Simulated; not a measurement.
# Pt4In8, a composed functional: a self-consistent calculation at fixed positions

Program: an electronic-structure code (development build), plane waves with its own PAW datasets. The cell is strained, with displaced atoms. It was generated, and needn't be a real material.

## Input

Lengths are in Å, energies in eV and positions fractional. Keys for the starting density, mixing and convergence are left out.

```yaml
crystal:
  lattice:
    - [-3.216188, 6.302844, 3.196398]
    - [3.174554, -3.17183, 6.391978]
    - [3.202449, 3.155587, -0.022069]
  atoms:
    - { symbol: Pt, position: [0.986385, 0.995865, 0.018555] }
    - { symbol: Pt, position: [0.997323, 0.493262, 0.511416] }
    - { symbol: Pt, position: [0.483904, 0.744321, 0.775883] }
    - { symbol: Pt, position: [0.510401, 0.239124, 0.235629] }
    - { symbol: In, position: [0.135359, 0.195584, 0.423576] }
    - { symbol: In, position: [0.119661, 0.708726, 0.973856] }
    - { symbol: In, position: [0.62568, 0.939551, 0.181216] }
    - { symbol: In, position: [0.616686, 0.459894, 0.692442] }
    - { symbol: In, position: [0.369103, 0.562774, 0.308896] }
    - { symbol: In, position: [0.359714, 0.047447, 0.806519] }
    - { symbol: In, position: [0.878068, 0.317274, 0.06788] }
    - { symbol: In, position: [0.862997, 0.816925, 0.558953] }
kpoints:
  mp_grid: { grid: [3, 3, 4], shift: [0.5, 0.0, 0.0] }
magnetization:
  spin_polarized: false
scf:
  occupations: { method: fermi_dirac }
  lower_state_search: "off"
hamiltonian:
  pseudopotentials: { kind: paw }
  xc: { exchange: r2scan, correlation: pbesol }
basis:
  ecutwfc: 500
```

## Result

- Free energy: -95174.5132 eV per cell, -7931.2094 eV per atom (its zero depends on the PAW datasets)
- Energy extrapolated to zero smearing: -95174.4445 eV per cell
- Valence electrons: 176
- k-points at the start of the run: 19
- Spin: not polarised

Electrons near each atom are the smooth valence density's integral over a sphere (radii in Å: Pt 1.40, In 1.40). The spheres may overlap, only waves up to 11 Å⁻¹ are summed, and the values aren't ionic charges.

| Atom | Electrons |
|---|---|
| Pt 1 | 17.24 |
| Pt 2 | 17.16 |
| Pt 3 | 17.27 |
| Pt 4 | 17.14 |
| In 5 | 11.51 |
| In 6 | 11.57 |
| In 7 | 11.58 |
| In 8 | 11.53 |
| In 9 | 11.54 |
| In 10 | 11.53 |
| In 11 | 11.54 |
| In 12 | 11.54 |

Long-wave Fourier components of the smooth valence density, as its integral over the cell times exp(-iG·r), in electrons:

| h k l | d, Å | Re | Im |
|---|---|---|---|
| 0 1 0 | 7.699 | 1.37 | 2.53 |
| 1 0 0 | 7.365 | 0.04 | -0.15 |
| 1 -1 0 | 5.833 | -0.54 | 1.74 |
| 1 1 0 | 4.926 | 1.30 | -1.43 |
| 0 0 1 | 4.321 | 4.74 | -3.82 |
| 1 0 1 | 4.278 | -1.08 | -2.45 |
| 0 2 0 | 3.850 | 1.53 | 1.47 |
| 0 1 1 | 3.846 | 0.18 | 0.19 |
| 1 -1 1 | 3.824 | -1.31 | 0.96 |
| 0 1 -1 | 3.695 | 52.6 | 5.45 |
| 2 0 0 | 3.682 | 47.8 | 3.39 |
| 1 -2 0 | 3.674 | 46.0 | -3.47 |
| 1 1 1 | 3.661 | 57.4 | 0.41 |
| 2 -1 0 | 3.562 | 0.77 | 1.46 |

This state isn't known to be the ground state.
